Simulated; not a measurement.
# Zr2Al4, LDA with spin-orbit coupling: a self-consistent calculation at fixed positions

Program: an electronic-structure code (development build), plane waves with its own PAW datasets. The cell is a known structure type with other elements put in, at an estimated volume, with no exact symmetry. It was generated, and needn't be a real material.

## Input

Lengths are in Å, energies in eV and positions fractional. Keys for the starting density, mixing and convergence are left out.

```yaml
crystal:
  lattice:
    - [0.08587099, 3.64572661, 3.47687604]
    - [3.69450283, 0.1023924, 3.46035562]
    - [3.73716566, 3.67186803, 0.05972956]
  atoms:
    - { symbol: Zr, position: [0.001421, 0.949112, 0.02231] }
    - { symbol: Zr, position: [0.236578, 0.297686, 0.179283] }
    - { symbol: Al, position: [0.643132, 0.634832, 0.588715] }
    - { symbol: Al, position: [0.145722, 0.616974, 0.623117] }
    - { symbol: Al, position: [0.676665, 0.577939, 0.125473] }
    - { symbol: Al, position: [0.623519, 0.137587, 0.624207] }
kpoints:
  mp_grid: { grid: [5, 5, 5], shift: [0.5, 0.5, 0.5] }
magnetization:
  noncollinear: true
  spin_orbit: true
scf:
  occupations: { method: fermi_dirac, width: 0.0667 }
hamiltonian:
  pseudopotentials: { kind: paw_fr }
  xc: lda
basis:
  ecutwfc: 420
```

## Result

- Free energy: -10208.9722 eV per cell, -1701.4954 eV per atom (its zero depends on the PAW datasets)
- Energy extrapolated to zero smearing: -10208.9553 eV per cell
- Valence electrons: 36
- k-points at the start of the run: 63
- Spin: spinor wavefunctions, with every site's spin moment under 0.01 μB

Electrons near each atom are the smooth valence density's integral over a sphere (radii in Å: Zr 1.40, Al 1.40). The spheres may overlap, only waves up to 11 Å⁻¹ are summed, and the values aren't ionic charges.

| Atom | Electrons |
|---|---|
| Zr 1 | 10.39 |
| Zr 2 | 10.47 |
| Al 3 | 2.73 |
| Al 4 | 2.75 |
| Al 5 | 2.82 |
| Al 6 | 2.72 |

Long-wave Fourier components of the smooth valence density, as its integral over the cell times exp(-iG·r), in electrons:

| h k l | d, Å | Re | Im |
|---|---|---|---|
| 1 1 1 | 4.215 | 4.01 | 7.73 |
| 0 0 1 | 4.119 | 9.46 | -6.86 |
| 1 0 0 | 4.087 | 7.23 | -6.01 |
| 0 1 0 | 4.060 | 3.04 | -3.68 |
| 0 1 1 | 3.671 | -0.03 | 0.20 |
| 1 0 1 | 3.605 | 1.58 | -4.88 |
| 1 1 0 | 3.438 | -0.24 | 3.66 |
| 1 1 2 | 2.619 | 8.88 | 3.18 |
| 1 -1 0 | 2.528 | 8.76 | 0.12 |
| 1 2 1 | 2.524 | 8.82 | 1.97 |
| 2 1 1 | 2.515 | 9.07 | 2.17 |
| 1 0 -1 | 2.495 | 8.92 | -1.01 |
| 0 1 -1 | 2.462 | 7.35 | -1.11 |
| 1 2 2 | 2.230 | 5.01 | -2.29 |

This state isn't known to be the ground state.
